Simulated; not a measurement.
# Se3Pb2, r2SCANh: a self-consistent calculation at fixed positions

Program: an electronic-structure code (development build), plane waves with its own PAW datasets. The cell is a known structure type with other elements put in, at an estimated volume. It was generated, and needn't be a real material.

## Input

Lengths are in Å, energies in eV and positions fractional. Keys for the starting density, mixing and convergence are left out.

```yaml
crystal:
  lattice:
    - [0.806102, -3.779435, 0.0]
    - [0.806102, -1.803749, -3.321238]
    - [8.456953, 3.779435, 0.0]
  atoms:
    - { symbol: Se, position: [0.412, 0.794, 0.618] }
    - { symbol: Se, position: [0.588, 0.206, 0.382] }
    - { symbol: Se, position: [0.0, 0.0, 0.0] }
    - { symbol: Pb, position: [0.798, 0.601, 0.197] }
    - { symbol: Pb, position: [0.202, 0.399, 0.803] }
kpoints:
  mp_grid: { grid: [4, 4, 1], shift: [0, 0, 0] }
magnetization:
  spin_polarized: false
scf:
  occupations: { method: fermi_dirac }
hamiltonian:
  pseudopotentials: { kind: paw }
  xc: r2scanh
basis:
  ecutwfc: 500
```

## Result

The hybrid ran on the mesh above. Its free energy and density were then corrected to a 6×5×2 mesh, by adding the change that an r2SCAN run showed between the two meshes.

- Free energy: -40273.8650 eV per cell, -8054.7730 eV per atom (its zero depends on the PAW datasets)
- Valence electrons: 76
- k-points at the start of the run: 7
- Spin: not polarised

Electrons near each atom are the smooth valence density's integral over a sphere (radii in Å: Se 1.40, Pb 1.40). The spheres may overlap, only waves up to 11 Å⁻¹ are summed, and the values aren't ionic charges.

| Atom | Electrons |
|---|---|
| Se 1 | 15.01 |
| Se 2 | 15.01 |
| Se 3 | 15.18 |
| Pb 4 | 12.03 |
| Pb 5 | 12.03 |

Long-wave Fourier components of the smooth valence density, as its integral over the cell times exp(-iG·r), in electrons:

| h k l | d, Å | Re | Im |
|---|---|---|---|
| 0 0 1 | 8.990 | 1.12 | 0.00 |
| 0 0 2 | 4.495 | -0.45 | 0.00 |
| 0 1 0 | 3.321 | 4.64 | 0.00 |
| 1 0 -1 | 3.321 | 4.67 | 0.00 |
| 1 1 0 | 3.321 | 4.64 | 0.00 |
| 0 1 1 | 3.248 | -3.23 | 0.00 |
| 1 0 0 | 3.248 | -3.22 | 0.00 |
| 1 1 -1 | 3.248 | -3.23 | 0.00 |
| 0 1 -1 | 2.998 | 8.41 | 0.00 |
| 1 0 -2 | 2.998 | 8.43 | 0.00 |
| 1 1 1 | 2.998 | 8.42 | 0.00 |
| 0 0 3 | 2.997 | 11.7 | 0.00 |
| 0 1 2 | 2.844 | 45.3 | 0.00 |
| 1 0 1 | 2.844 | 45.3 | 0.00 |

This state isn't known to be the ground state.
